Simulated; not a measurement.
# Pd2MnSn, a composed functional: a self-consistent calculation at fixed positions

Program: an electronic-structure code (development build), plane waves with its own PAW datasets. The cell is a crystal's, with a point defect. It was generated, and needn't be a real material.

## Input

Lengths are in Å, energies in eV and positions fractional. Keys for the starting density, mixing and convergence are left out.

```yaml
crystal:
  lattice:
    - [-0.015786, 3.233924, 3.248154]
    - [3.251098, -0.00656, 3.238928]
    - [3.25223, 3.225828, -0.007691]
  atoms:
    - { symbol: Pd, position: [0.513868, 0.513139, 0.447632], spin: 1.0 }
    - { symbol: Pd, position: [0.757243, 0.797059, 0.730902], spin: 1.0 }
    - { symbol: Mn, position: [0.264725, 0.278824, 0.239573], spin: 4.5 }
    - { symbol: Sn, position: [0.968708, 0.02961, 0.023211], spin: 0.0 }
kpoints:
  mp_grid: { grid: [3, 3, 3], shift: [0, 0, 0] }
magnetization:
  spin_polarized: true
scf:
  occupations: { method: fermi_dirac }
hamiltonian:
  pseudopotentials: { kind: paw }
  xc:
    exchange: pbe
    correlation: pbe
    exx: [{ coeff: 0.321, omega: 0.8 }, { coeff: 0.079 }]
basis:
  ecutwfc: 420
```

## Result

The hybrid ran on the mesh above. Its free energy and density were then corrected to a 5×5×5 mesh, by adding the change that a PBE run showed between the two meshes.

- Free energy: -23880.5934 eV per cell, -5970.1484 eV per atom (its zero depends on the PAW datasets)
- Valence electrons: 65
- k-points at the start of the run: 14
- Spin: collinear
- Total spin moment of the cell: about 4.4 μB

Electrons near each atom are the smooth valence density's integral over a sphere (radii in Å: Pd 1.40, Mn 1.40, Sn 1.40). The spheres may overlap, only waves up to 11 Å⁻¹ are summed, and the values aren't ionic charges. The spin moments are the program's own, from other spheres that don't overlap.

| Atom | Electrons | Spin moment, μB |
|---|---|---|
| Pd 1 | 17.39 | 0.11 |
| Pd 2 | 17.41 | 0.09 |
| Mn 3 | 14.03 | 4.28 |
| Sn 4 | 12.34 | -0.06 |

Long-wave Fourier components of the smooth valence density, as its integral over the cell times exp(-iG·r), in electrons:

| h k l | d, Å | Re | Im |
|---|---|---|---|
| 1 0 0 | 3.762 | -4.55 | 5.11 |
| 0 0 1 | 3.749 | -4.21 | -3.86 |
| 0 1 0 | 3.748 | -2.21 | 0.94 |
| 1 1 1 | 3.737 | -4.45 | -5.38 |
| 0 1 1 | 3.260 | -2.67 | 3.65 |
| 1 1 0 | 3.247 | -1.12 | 5.09 |
| 1 0 1 | 3.233 | -2.42 | 2.80 |
| 1 0 -1 | 2.307 | 31.4 | -4.40 |
| 1 -1 0 | 2.301 | 31.9 | 5.24 |
| 1 2 1 | 2.295 | 30.4 | -8.90 |
| 2 1 1 | 2.292 | 31.8 | -3.85 |
| 0 1 -1 | 2.291 | 30.8 | -9.52 |
| 1 1 2 | 2.290 | 31.1 | 0.38 |
| 1 -1 -1 | 1.969 | -1.68 | 5.23 |

This state isn't known to be the ground state.
